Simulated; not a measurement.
# Al2F2Cl2, a composed functional: a self-consistent calculation at fixed positions

Program: an electronic-structure code (development build), plane waves with its own PAW datasets. The cell is a known structure type with other elements put in, at an estimated volume. It was generated, and needn't be a real material.

## Input

Lengths are in Å, energies in eV and positions fractional. Keys for the starting density, mixing and convergence are left out.

```yaml
crystal:
  lattice:
    - [3.718862, 0.0, 0.0]
    - [0.0, 3.708589, 0.0]
    - [0.0, 0.0, 7.879467]
  atoms:
    - { symbol: Al, position: [0.0, 0.5, 0.07] }
    - { symbol: Al, position: [0.5, 0.0, 0.93] }
    - { symbol: F, position: [0.0, 0.0, 0.94] }
    - { symbol: F, position: [0.5, 0.5, 0.06] }
    - { symbol: Cl, position: [0.0, 0.0, 0.3] }
    - { symbol: Cl, position: [0.5, 0.5, 0.7] }
kpoints:
  mp_grid: { grid: [5, 5, 3], shift: [0.0, 0.5, 0.5] }
magnetization:
  spin_polarized: false
scf:
  occupations: { method: fermi_dirac, width: 0.0115 }
  lower_state_search: "off"
hamiltonian:
  pseudopotentials: { kind: paw }
  xc:
    exchange: { pbe: { weight: 1.0, kappa: 1.256, mu: 0.1589 } }
    correlation: { pbe: { weight: 1.0, beta: 0.0769 } }
basis:
  ecutwfc: 420
```

## Result

- Free energy: -4796.7748 eV per cell, -799.4625 eV per atom (its zero depends on the PAW datasets)
- Energy extrapolated to zero smearing: -4796.7735 eV per cell
- Valence electrons: 34
- k-points at the start of the run: 18
- Spin: not polarised

Electrons near each atom are the smooth valence density's integral over a sphere (radii in Å: Al 1.40, F 0.96, Cl 1.28). The spheres may overlap, only waves up to 11 Å⁻¹ are summed, and the values aren't ionic charges.

| Atom | Electrons |
|---|---|
| Al 1 | 2.75 |
| Al 2 | 2.75 |
| F 3 | 6.83 |
| F 4 | 6.83 |
| Cl 5 | 6.18 |
| Cl 6 | 6.18 |

Long-wave Fourier components of the smooth valence density, as its integral over the cell times exp(-iG·r), in electrons:

| h k l | d, Å | Re | Im |
|---|---|---|---|
| 0 0 1 | 7.880 | 12.5 | 0.00 |
| 0 0 2 | 3.940 | 2.34 | 0.00 |
| 1 0 1 | 3.363 | 0.00 | -4.04 |
| 1 0 -1 | 3.363 | 0.00 | 4.04 |
| 0 1 1 | 3.356 | 0.00 | -3.16 |
| 0 1 -1 | 3.356 | 0.00 | 3.16 |
| 1 0 2 | 2.704 | 0.00 | 9.92 |
| 1 0 -2 | 2.704 | 0.00 | -9.92 |
| 0 1 2 | 2.700 | 0.00 | 10.6 |
| 0 1 -2 | 2.700 | 0.00 | -10.6 |
| 0 0 3 | 2.627 | 8.84 | 0.00 |
| 1 1 0 | 2.626 | 15.2 | 0.00 |
| 1 -1 0 | 2.626 | 15.2 | 0.00 |
| 1 1 1 | 2.491 | 7.22 | 0.00 |

This state isn't known to be the ground state.
